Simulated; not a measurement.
# Si3Ca, LDA: a self-consistent calculation at fixed positions

Program: an electronic-structure code (development build), plane waves with its own PAW datasets. The cell is a crystal's, with a point defect. It was generated, and needn't be a real material.

## Input

Lengths are in Å, energies in eV and positions fractional. Keys for the starting density, mixing and convergence are left out.

```yaml
crystal:
  lattice:
    - [4.240409, 0.01, -0.027936]
    - [0.01, 4.176886, -0.065754]
    - [-0.027936, -0.065754, 4.220429]
  atoms:
    - { symbol: Si, position: [0.96943, 0.006159, 0.007016] }
    - { symbol: Ca, position: [0.003515, 0.473222, 0.497526] }
    - { symbol: Si, position: [0.51471, 0.008851, 0.523999] }
    - { symbol: Si, position: [0.49113, 0.484256, 0.005296] }
kpoints:
  mp_grid: { grid: [4, 4, 4], shift: [0.0, 0.0, 0.0] }
magnetization:
  spin_polarized: false
scf:
  occupations: { method: methfessel_paxton, width: 0.1685 }
  lower_state_search: "off"
hamiltonian:
  pseudopotentials: { kind: paw }
  xc: lda
basis:
  ecutwfc: 420
```

## Result

- Free energy: -3598.6130 eV per cell, -899.6532 eV per atom (its zero depends on the PAW datasets)
- Energy extrapolated to zero smearing: -3598.6131 eV per cell
- Valence electrons: 22
- k-points at the start of the run: 36
- Spin: not polarised

Electrons near each atom are the smooth valence density's integral over a sphere (radii in Å: Si 1.40, Ca 1.40). The spheres may overlap, only waves up to 11 Å⁻¹ are summed, and the values aren't ionic charges.

| Atom | Electrons |
|---|---|
| Si 1 | 3.07 |
| Ca 2 | 8.74 |
| Si 3 | 3.07 |
| Si 4 | 3.06 |

Long-wave Fourier components of the smooth valence density, as its integral over the cell times exp(-iG·r), in electrons:

| h k l | d, Å | Re | Im |
|---|---|---|---|
| 1 0 0 | 4.240 | 5.09 | 0.31 |
| 0 0 1 | 4.219 | -5.09 | 0.03 |
| 0 1 0 | 4.175 | -4.99 | -1.61 |
| 0 1 -1 | 3.015 | 4.54 | 0.62 |
| 1 0 -1 | 3.010 | -4.60 | 0.44 |
| 1 1 0 | 2.982 | -4.50 | -0.34 |
| 1 0 1 | 2.971 | -4.59 | -0.09 |
| 1 -1 0 | 2.969 | -4.47 | 1.30 |
| 0 1 1 | 2.922 | 4.43 | 1.07 |
| 1 1 -1 | 2.472 | 6.03 | 0.79 |
| 1 -1 1 | 2.443 | 5.82 | -0.82 |
| 1 -1 -1 | 2.413 | 5.61 | -0.77 |
| 1 1 1 | 2.400 | 5.55 | 0.69 |
| 2 0 0 | 2.120 | 4.16 | -0.08 |

This state isn't known to be the ground state.
